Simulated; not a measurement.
# TaNiN2, PBE +U with spin-orbit coupling: a self-consistent calculation at fixed positions

Program: an electronic-structure code (development build), plane waves with its own PAW datasets. The cell is a known structure type with other elements put in, then strained and with its atoms displaced. It was generated, and needn't be a real material.

## Input

Lengths are in Å, energies in eV and positions fractional. Keys for the starting density, mixing and convergence are left out.

```yaml
crystal:
  lattice:
    - [3.049543, 0.064938, 0.048044]
    - [-1.468534, 2.69937, 0.023524]
    - [0.051559, -1.719461, 5.691001]
  atoms:
    - { symbol: Ta, position: [0.495131, 0.999512, 0.5031] }
    - { symbol: Ni, position: [0.012095, 0.012478, 0.003445], spin: 2, spin_axis: [0.00867, -0.28921, 0.95723] }
    - { symbol: "N", position: [0.148479, 0.24048, 0.365385] }
    - { symbol: "N", position: [0.874188, 0.779208, 0.644249] }
kpoints:
  mp_grid: { grid: [7, 7, 3], shift: [0.5, 0.0, 0.5] }
magnetization:
  noncollinear: true
  spin_orbit: true
scf:
  occupations: { method: fermi_dirac }
hamiltonian:
  pseudopotentials: { kind: paw_fr }
  xc: pbe
  hubbard:
    projectors: all-electron-ortho-atomic
    sites: [{ species: Ni, l: d, u_eff: 3.62 }]
basis:
  ecutwfc: 420
```

## Result

- Free energy: -16560.8132 eV per cell, -4140.2033 eV per atom (its zero depends on the PAW datasets)
- Energy extrapolated to zero smearing: -16560.8129 eV per cell
- Valence electrons: 41
- k-points at the start of the run: 147
- Spin: spinor wavefunctions
- Total spin moment of the cell: about (0.0, 0.2, 0.0) μB

Electrons near each atom are the smooth valence density's integral over a sphere (radii in Å: Ta 1.40, Ni 1.38, N 1.02). The spheres may overlap, only waves up to 11 Å⁻¹ are summed, and the values aren't ionic charges. The spin moments are the program's own, under a smooth weight round each atom that overlaps its neighbours', so an atom can show some of a neighbour's spin and they needn't add up to the total.

| Atom | Electrons | Spin moment (x, y, z), μB |
|---|---|---|
| Ta 1 | 12.60 | 0.00, 0.00, 0.00 |
| Ni 2 | 17.31 | -0.03, 0.14, 0.00 |
| N 3 | 5.33 | 0.00, 0.01, 0.00 |
| N 4 | 5.31 | 0.00, 0.01, 0.00 |

Eigenvalues of the Hubbard occupation matrices (spin and orbital together):

- Ni 2 3d: 0.05 0.88 0.89 0.98 0.98 0.98 0.98 0.99 0.99 0.99

Long-wave Fourier components of the smooth valence density, as its integral over the cell times exp(-iG·r), in electrons:

| h k l | d, Å | Re | Im |
|---|---|---|---|
| 0 0 1 | 5.718 | 0.21 | 0.03 |
| 0 0 2 | 2.859 | 18.3 | -0.74 |
| 1 0 0 | 2.693 | 11.2 | -1.46 |
| 0 1 -1 | 2.681 | 11.5 | -1.00 |
| 0 1 0 | 2.627 | 18.9 | -1.02 |
| 1 -1 0 | 2.581 | 12.3 | -0.17 |
| 1 0 -1 | 2.550 | 18.7 | -0.45 |
| 1 -1 1 | 2.508 | 16.8 | -0.17 |
| 1 0 1 | 2.336 | 11.0 | -0.54 |
| 0 1 -2 | 2.267 | 10.8 | -0.20 |
| 1 -1 -1 | 2.223 | 10.8 | 0.38 |
| 0 1 1 | 2.172 | 2.87 | -0.67 |
| 1 -1 2 | 2.089 | 3.96 | -0.18 |
| 1 0 -2 | 2.082 | 3.03 | -0.57 |

This state isn't known to be the ground state.
